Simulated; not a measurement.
# Co8B2Y2, r2SCAN: a self-consistent calculation at fixed positions

Program: an electronic-structure code (development build), plane waves with its own PAW datasets. The cell is a known structure type with other elements put in, then strained and with its atoms displaced. It was generated, and needn't be a real material.

## Input

Lengths are in Å, energies in eV and positions fractional. Keys for the starting density, mixing and convergence are left out.

```yaml
crystal:
  lattice:
    - [2.191809, 3.899342, 0.050742]
    - [-2.286167, 3.953819, 0.00816]
    - [0.065724, 0.052488, 6.876764]
  atoms:
    - { symbol: Co, position: [0.355113, 0.326642, 0.003233], spin: 3.0 }
    - { symbol: Co, position: [0.67454, 0.694268, 0.014013], spin: 3.0 }
    - { symbol: B, position: [0.352676, 0.320235, 0.498005] }
    - { symbol: B, position: [0.64596, 0.657777, 0.502489] }
    - { symbol: "Y", position: [0.983376, 0.995215, 0.994638] }
    - { symbol: Co, position: [0.50237, 0.521745, 0.285751], spin: 3.0 }
    - { symbol: Co, position: [0.473247, 0.005208, 0.26855], spin: 3.0 }
    - { symbol: Co, position: [0.963156, 0.510298, 0.298659], spin: 3.0 }
    - { symbol: Co, position: [0.001399, 0.49374, 0.700721], spin: 3.0 }
    - { symbol: Co, position: [0.512314, 0.979097, 0.715211], spin: 3.0 }
    - { symbol: Co, position: [0.514149, 0.497974, 0.713634], spin: 3.0 }
    - { symbol: "Y", position: [0.054909, 0.965295, 0.5071] }
kpoints:
  mp_grid: { grid: [5, 5, 3], shift: [0.0, 0.5, 0.5] }
magnetization:
  spin_polarized: true
scf:
  occupations: { method: methfessel_paxton, width: 0.0156 }
hamiltonian:
  pseudopotentials: { kind: paw }
  xc: r2scan
basis:
  ecutwfc: 500
```

## Result

- Free energy: -49080.9889 eV per cell, -4090.0824 eV per atom (its zero depends on the PAW datasets)
- Energy extrapolated to zero smearing: -49080.9889 eV per cell
- Valence electrons: 164
- k-points at the start of the run: 38
- Spin: collinear
- Total spin moment of the cell: about 6.6 μB

Electrons near each atom are the smooth valence density's integral over a sphere (radii in Å: Co 1.39, B 1.15, Y 1.40). The spheres may overlap, only waves up to 11 Å⁻¹ are summed, and the values aren't ionic charges. The spin moments are the program's own, from other spheres that don't overlap.

| Atom | Electrons | Spin moment, μB |
|---|---|---|
| Co 1 | 17.32 | 1.55 |
| Co 2 | 17.56 | 1.36 |
| B 3 | 3.50 | -0.05 |
| B 4 | 4.02 | -0.05 |
| Y 5 | 9.41 | -0.10 |
| Co 6 | 18.25 | 0.79 |
| Co 7 | 18.09 | 0.95 |
| Co 8 | 18.13 | 0.88 |
| Co 9 | 18.00 | 0.82 |
| Co 10 | 17.99 | 0.61 |
| Co 11 | 18.06 | 0.61 |
| Y 12 | 9.72 | -0.09 |

Long-wave Fourier components of the smooth valence density, as its integral over the cell times exp(-iG·r), in electrons:

| h k l | d, Å | Re | Im |
|---|---|---|---|
| 0 0 1 | 6.875 | 4.45 | -1.27 |
| 0 1 0 | 3.930 | -27.8 | 5.90 |
| 1 1 0 | 3.925 | -31.4 | -6.31 |
| 1 0 0 | 3.849 | -32.4 | 3.08 |
| 0 0 2 | 3.438 | -29.1 | -5.86 |
| 1 1 1 | 3.432 | -11.2 | 7.46 |
| 0 1 -1 | 3.426 | -1.22 | -1.75 |
| 0 1 1 | 3.398 | 2.56 | -0.63 |
| 1 0 1 | 3.393 | -9.82 | 4.47 |
| 1 1 -1 | 3.386 | -2.43 | 4.50 |
| 1 0 -1 | 3.324 | -9.21 | 1.22 |
| 1 1 2 | 2.606 | 15.3 | 12.3 |
| 0 1 -2 | 2.599 | 15.5 | 0.09 |
| 1 0 2 | 2.595 | 19.6 | 1.12 |

This state isn't known to be the ground state.
